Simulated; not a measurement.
# AsGe, a composed functional: a self-consistent calculation at fixed positions

Program: an electronic-structure code (development build), plane waves with its own PAW datasets. The cell matches entry 1528444 of the Crystallography Open Database, at 1.006 times its volume per atom.

## Input

Lengths are in Å, energies in eV and positions fractional. Keys for the starting density, mixing and convergence are left out.

```yaml
crystal:
  lattice:
    - [0.0, 3.721967, 0.0]
    - [3.721967, 0.0, 0.0]
    - [1.860983, 1.860983, -2.921468]
  atoms:
    - { symbol: As, position: [0.414, 0.414, 0.172] }
    - { symbol: Ge, position: [0.0, 0.0, 0.0] }
kpoints:
  mp_grid: { grid: [6, 6, 6], shift: [0.0, 0.0, 0.5] }
magnetization:
  spin_polarized: false
scf:
  occupations: { method: fermi_dirac, width: 0.0914 }
  lower_state_search: "off"
hamiltonian:
  pseudopotentials: { kind: paw }
  xc: { exchange: r2scan, correlation: pbe }
basis:
  ecutwfc: 500
```

## Result

- Free energy: -9166.1584 eV per cell, -4583.0792 eV per atom (its zero depends on the PAW datasets)
- Energy extrapolated to zero smearing: -9166.1521 eV per cell
- Valence electrons: 29
- k-points at the start of the run: 28
- Spin: not polarised

Electrons near each atom are the smooth valence density's integral over a sphere (radii in Å: As 1.40, Ge 1.40). The spheres may overlap, only waves up to 11 Å⁻¹ are summed, and the values aren't ionic charges.

| Atom | Electrons |
|---|---|
| As 1 | 14.13 |
| Ge 2 | 12.90 |

Long-wave Fourier components of the smooth valence density, as its integral over the cell times exp(-iG·r), in electrons:

| h k l | d, Å | Re | Im |
|---|---|---|---|
| 1 0 1 | 3.139 | 1.00 | 5.32 |
| 0 1 0 | 3.139 | 1.00 | -5.32 |
| 0 1 1 | 3.139 | 1.00 | 5.32 |
| 1 0 0 | 3.139 | 1.00 | -5.32 |
| 0 0 1 | 2.921 | 14.2 | -8.75 |
| 1 -1 0 | 2.632 | 18.0 | 0.00 |
| 1 1 1 | 2.632 | 18.0 | 0.00 |
| 1 -1 1 | 1.955 | 10.4 | -6.12 |
| 1 1 0 | 1.955 | 10.4 | 6.12 |
| 1 1 2 | 1.955 | 10.4 | -6.12 |
| 1 -1 -1 | 1.955 | 10.4 | 6.12 |
| 0 2 1 | 1.861 | 13.4 | 0.00 |
| 2 0 1 | 1.861 | 13.4 | 0.00 |
| 0 1 2 | 1.726 | 6.67 | 5.98 |

This state isn't known to be the ground state.
